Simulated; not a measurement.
# Pt4Zn2Cd3Rh, revPBE: a self-consistent calculation at fixed positions

Program: an electronic-structure code (development build), plane waves with its own PAW datasets. The cell is a stack of two films. It was generated, and needn't be a real material.

## Input

Lengths are in Å, energies in eV and positions fractional. Keys for the starting density, mixing and convergence are left out.

```yaml
crystal:
  lattice:
    - [3.04401, -0.00302, -0.017801]
    - [-0.00302, 3.100822, 0.018401]
    - [-0.098348, 0.101663, 16.903305]
  atoms:
    - { symbol: Pt, position: [0.609514, 0.458363, 0.051824] }
    - { symbol: Pt, position: [0.552264, 0.467738, 0.430731] }
    - { symbol: Pt, position: [0.545995, 0.422325, 0.255613] }
    - { symbol: Pt, position: [0.545423, 0.533932, 0.615422] }
    - { symbol: Zn, position: [0.076948, 0.914955, 0.323159] }
    - { symbol: Zn, position: [0.038508, 0.945345, 0.70698] }
    - { symbol: Cd, position: [0.012658, 0.914287, 0.14692] }
    - { symbol: Cd, position: [0.051832, 0.915983, 0.531306] }
    - { symbol: Rh, position: [0.71594, 0.126516, 0.834491] }
    - { symbol: Cd, position: [0.189724, 0.646283, 0.937869] }
kpoints:
  mp_grid: { grid: [6, 6, 1], shift: [0.5, 0.5, 0.5] }
magnetization:
  spin_polarized: false
scf:
  occupations: { method: fermi_dirac }
  lower_state_search: "off"
hamiltonian:
  pseudopotentials: { kind: paw }
  xc: revpbe
basis:
  ecutwfc: 420
```

## Result

- Free energy: -87965.1246 eV per cell, -8796.5125 eV per atom (its zero depends on the PAW datasets)
- Energy extrapolated to zero smearing: -87965.0509 eV per cell
- Valence electrons: 173
- k-points at the start of the run: 18
- Spin: not polarised

Electrons near each atom are the smooth valence density's integral over a sphere (radii in Å: Pt 1.40, Zn 1.40, Cd 1.40, Rh 1.40). The spheres may overlap, only waves up to 11 Å⁻¹ are summed, and the values aren't ionic charges.

| Atom | Electrons |
|---|---|
| Pt 1 | 17.19 |
| Pt 2 | 16.95 |
| Pt 3 | 17.19 |
| Pt 4 | 17.31 |
| Zn 5 | 11.82 |
| Zn 6 | 11.42 |
| Cd 7 | 19.10 |
| Cd 8 | 19.39 |
| Rh 9 | 16.08 |
| Cd 10 | 19.10 |

Long-wave Fourier components of the smooth valence density, as its integral over the cell times exp(-iG·r), in electrons:

| h k l | d, Å | Re | Im |
|---|---|---|---|
| 0 0 1 | 16.901 | -2.29 | -8.19 |
| 0 0 2 | 8.451 | 10.8 | -7.79 |
| 0 0 3 | 5.634 | -5.75 | 14.9 |
| 0 0 4 | 4.225 | -5.58 | -4.04 |
| 0 0 5 | 3.380 | -10.1 | -1.92 |
| 0 1 0 | 3.101 | -4.18 | 16.4 |
| 0 1 1 | 3.056 | -6.21 | 6.74 |
| 1 0 0 | 3.044 | 4.79 | 3.41 |
| 0 1 -1 | 3.043 | -4.81 | -9.52 |
| 1 0 -1 | 3.002 | 4.25 | -2.88 |
| 1 0 1 | 2.990 | 2.00 | 4.03 |
| 0 1 2 | 2.922 | -10.7 | 7.20 |
| 0 1 -2 | 2.900 | -28.3 | 17.0 |
| 1 0 -2 | 2.874 | -6.21 | -0.77 |

This state isn't known to be the ground state.
